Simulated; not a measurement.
# Se2Sc2, a composed functional: a self-consistent calculation at fixed positions

Program: an electronic-structure code (development build), plane waves with its own PAW datasets. The cell is a known structure type with other elements put in, at an estimated volume, with no exact symmetry. It was generated, and needn't be a real material.

## Input

Lengths are in Å, energies in eV and positions fractional. Keys for the starting density, mixing and convergence are left out.

```yaml
crystal:
  lattice:
    - [-2.6651785, -0.01246069, 2.66463204]
    - [2.64530531, 0.04659426, 2.64475885]
    - [0.05905596, 5.45329025, 0.03413356]
  atoms:
    - { symbol: Se, position: [0.006111, 0.049319, 0.488953] }
    - { symbol: Se, position: [0.518021, 0.578345, 0.982673] }
    - { symbol: Sc, position: [0.96267, 0.030972, 0.023198] }
    - { symbol: Sc, position: [0.532024, 0.494937, 0.492246] }
kpoints:
  mp_grid: { grid: [3, 3, 2], shift: [0, 0, 0] }
magnetization:
  spin_polarized: false
scf:
  occupations: { method: fermi_dirac }
hamiltonian:
  pseudopotentials: { kind: paw }
  xc:
    exchange: pbe
    correlation: pbe
    exx: { coeff: 0.185, omega: 0.19 }
basis:
  ecutwfc: 420
```

## Result

The hybrid ran on the mesh above. Its free energy and density were then corrected to a 5×5×4 mesh, by adding the change that a PBE run showed between the two meshes.

- Free energy: -15218.0543 eV per cell, -3804.5136 eV per atom (its zero depends on the PAW datasets)
- Valence electrons: 54
- k-points at the start of the run: 10
- Spin: not polarised

Electrons near each atom are the smooth valence density's integral over a sphere (radii in Å: Se 1.40, Sc 1.40). The spheres may overlap, only waves up to 11 Å⁻¹ are summed, and the values aren't ionic charges.

| Atom | Electrons |
|---|---|
| Se 1 | 15.42 |
| Se 2 | 15.40 |
| Sc 3 | 9.75 |
| Sc 4 | 9.70 |

Long-wave Fourier components of the smooth valence density, as the integral over the cell of the density times exp(-iG·r), in electrons:

| h k l | d, Å | Re | Im |
|---|---|---|---|
| 0 0 1 | 5.452 | -0.13 | -1.21 |
| 1 0 0 | 3.769 | 0.01 | 4.22 |
| 0 1 0 | 3.740 | 0.76 | 0.38 |
| 0 1 1 | 3.120 | -8.64 | 5.25 |
| 1 0 -1 | 3.110 | -9.70 | 4.52 |
| 1 0 1 | 3.091 | -9.44 | -0.71 |
| 0 1 -1 | 3.049 | -6.53 | 10.0 |
| 0 0 2 | 2.726 | 31.4 | 2.49 |
| 1 -1 0 | 2.655 | 29.5 | 7.41 |
| 1 1 0 | 2.655 | 28.8 | -9.79 |
| 1 -1 -1 | 2.408 | -0.74 | 4.84 |
| 1 1 1 | 2.399 | -0.77 | -1.79 |
| 1 1 -1 | 2.375 | -1.44 | -0.23 |
| 1 -1 1 | 2.366 | -0.64 | 3.53 |

This state isn't known to be the ground state.
